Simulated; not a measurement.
# Na4KP2, r2SCAN: a self-consistent calculation at fixed positions

Program: an electronic-structure code (development build), plane waves with its own PAW datasets. The cell is a known structure type with other elements put in, then strained and with its atoms displaced. It was generated, and needn't be a real material.

## Input

Lengths are in Å, energies in eV and positions fractional. Keys for the starting density, mixing and convergence are left out.

```yaml
crystal:
  lattice:
    - [4.946264, -0.145644, -0.093309]
    - [-2.599264, 4.550051, 0.054718]
    - [-0.073956, -2.969045, 8.736445]
  atoms:
    - { symbol: Na, position: [0.18636, 0.410307, 0.62651] }
    - { symbol: Na, position: [0.805348, 0.605477, 0.388374] }
    - { symbol: K, position: [0.975765, 0.967084, 0.001509] }
    - { symbol: P, position: [0.113064, 0.184136, 0.275246] }
    - { symbol: P, position: [0.914738, 0.803049, 0.725256] }
    - { symbol: Na, position: [0.36735, 0.774039, 0.199714] }
    - { symbol: Na, position: [0.592753, 0.191805, 0.797447] }
kpoints:
  mp_grid: { grid: [4, 4, 2], shift: [0.5, 0.5, 0.5] }
magnetization:
  spin_polarized: false
scf:
  occupations: { method: fermi_dirac }
  lower_state_search: "off"
hamiltonian:
  pseudopotentials: { kind: paw }
  xc: r2scan
basis:
  ecutwfc: 500
```

## Result

- Free energy: -9015.0460 eV per cell, -1287.8637 eV per atom (its zero depends on the PAW datasets)
- Energy extrapolated to zero smearing: -9015.0037 eV per cell
- Valence electrons: 55
- k-points at the start of the run: 16
- Spin: not polarised

Electrons near each atom are the smooth valence density's integral over a sphere (radii in Å: Na 1.40, K 1.40, P 1.39). The spheres may overlap, only waves up to 11 Å⁻¹ are summed, and the values aren't ionic charges.

| Atom | Electrons |
|---|---|
| Na 1 | 8.24 |
| Na 2 | 8.25 |
| K 3 | 8.19 |
| P 4 | 4.37 |
| P 5 | 4.38 |
| Na 6 | 8.26 |
| Na 7 | 8.28 |

Long-wave Fourier components of the smooth valence density, as its integral over the cell times exp(-iG·r), in electrons:

| h k l | d, Å | Re | Im |
|---|---|---|---|
| 0 0 1 | 8.737 | -0.72 | 0.55 |
| 0 1 -1 | 4.406 | 2.80 | 0.39 |
| 1 -1 0 | 4.394 | 3.40 | -1.06 |
| 0 0 2 | 4.369 | -11.4 | -0.43 |
| 0 1 0 | 4.235 | 0.28 | 2.42 |
| 1 -1 1 | 4.156 | 0.90 | -0.97 |
| 1 0 0 | 4.148 | 5.64 | -0.76 |
| 1 0 -1 | 4.054 | 1.40 | 0.45 |
| 1 -1 -1 | 3.730 | -1.99 | 0.94 |
| 0 1 -2 | 3.690 | -1.12 | 0.51 |
| 1 0 1 | 3.500 | -4.37 | -0.58 |
| 0 1 1 | 3.405 | 28.5 | 1.19 |
| 1 0 -2 | 3.338 | 28.0 | 4.34 |
| 1 -1 2 | 3.329 | 28.7 | 0.41 |

This state isn't known to be the ground state.
